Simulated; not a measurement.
# PtBa, PBE: a self-consistent calculation at fixed positions

Program: an electronic-structure code (development build), plane waves with its own PAW datasets. The system is an isolated atom, molecule or cluster in a periodic box.

## Input

Lengths are in Å, energies in eV and positions fractional. Keys for the starting density, mixing and convergence are left out.

```yaml
crystal:
  lattice:
    - [9.162352, 0.0, 0.0]
    - [0.0, 10.294713, 0.0]
    - [0.0, 0.0, 8.569879]
  atoms:
    - { symbol: Pt, position: [0.540988024, 0.372109669, 0.451894621], spin: 2.0 }
    - { symbol: Ba, position: [0.459011976, 0.627890331, 0.548105379] }
kpoints:
  mp_grid: { grid: [1, 1, 1], shift: [0.0, 0.0, 0.0] }
magnetization:
  spin_polarized: true
scf:
  occupations: { method: fermi_dirac }
hamiltonian:
  pseudopotentials: { kind: paw }
  xc: pbe
basis:
  ecutwfc: 420
```

## Result

- Free energy: -18469.8612 eV per cell, -9234.9306 eV per atom (its zero depends on the PAW datasets)
- Energy extrapolated to zero smearing: -18469.8493 eV per cell
- Valence electrons: 28
- k-points at the start of the run: 1
- Spin: collinear, with every site's spin moment under 0.01 μB

Electrons near each atom are the smooth valence density's integral over a sphere (radii in Å: Pt 1.40, Ba 1.40). The spheres may overlap, only waves up to 11 Å⁻¹ are summed, and the values aren't ionic charges.

| Atom | Electrons |
|---|---|
| Pt 1 | 16.74 |
| Ba 2 | 7.39 |

Long-wave Fourier components of the smooth valence density, as its integral over the cell times exp(-iG·r), in electrons:

| h k l | d, Å | Re | Im |
|---|---|---|---|
| 0 1 0 | 10.295 | -18.3 | -6.77 |
| 1 0 0 | 9.162 | -24.9 | 2.34 |
| 0 0 1 | 8.570 | -24.3 | -2.73 |
| 1 1 0 | 6.844 | 20.7 | 4.64 |
| 1 -1 0 | 6.844 | 12.0 | -8.00 |
| 0 1 1 | 6.586 | 10.9 | 8.17 |
| 0 1 -1 | 6.586 | 21.0 | 4.26 |
| 1 0 1 | 6.259 | 23.4 | 0.40 |
| 1 0 -1 | 6.259 | 19.9 | -4.70 |
| 1 1 1 | 5.348 | -14.7 | -6.51 |
| 1 1 -1 | 5.348 | -21.5 | -2.05 |
| 1 -1 1 | 5.348 | -16.1 | 5.95 |
| 1 -1 -1 | 5.348 | -4.80 | 8.75 |
| 0 2 0 | 5.147 | -0.43 | 8.99 |

This state isn't known to be the ground state.
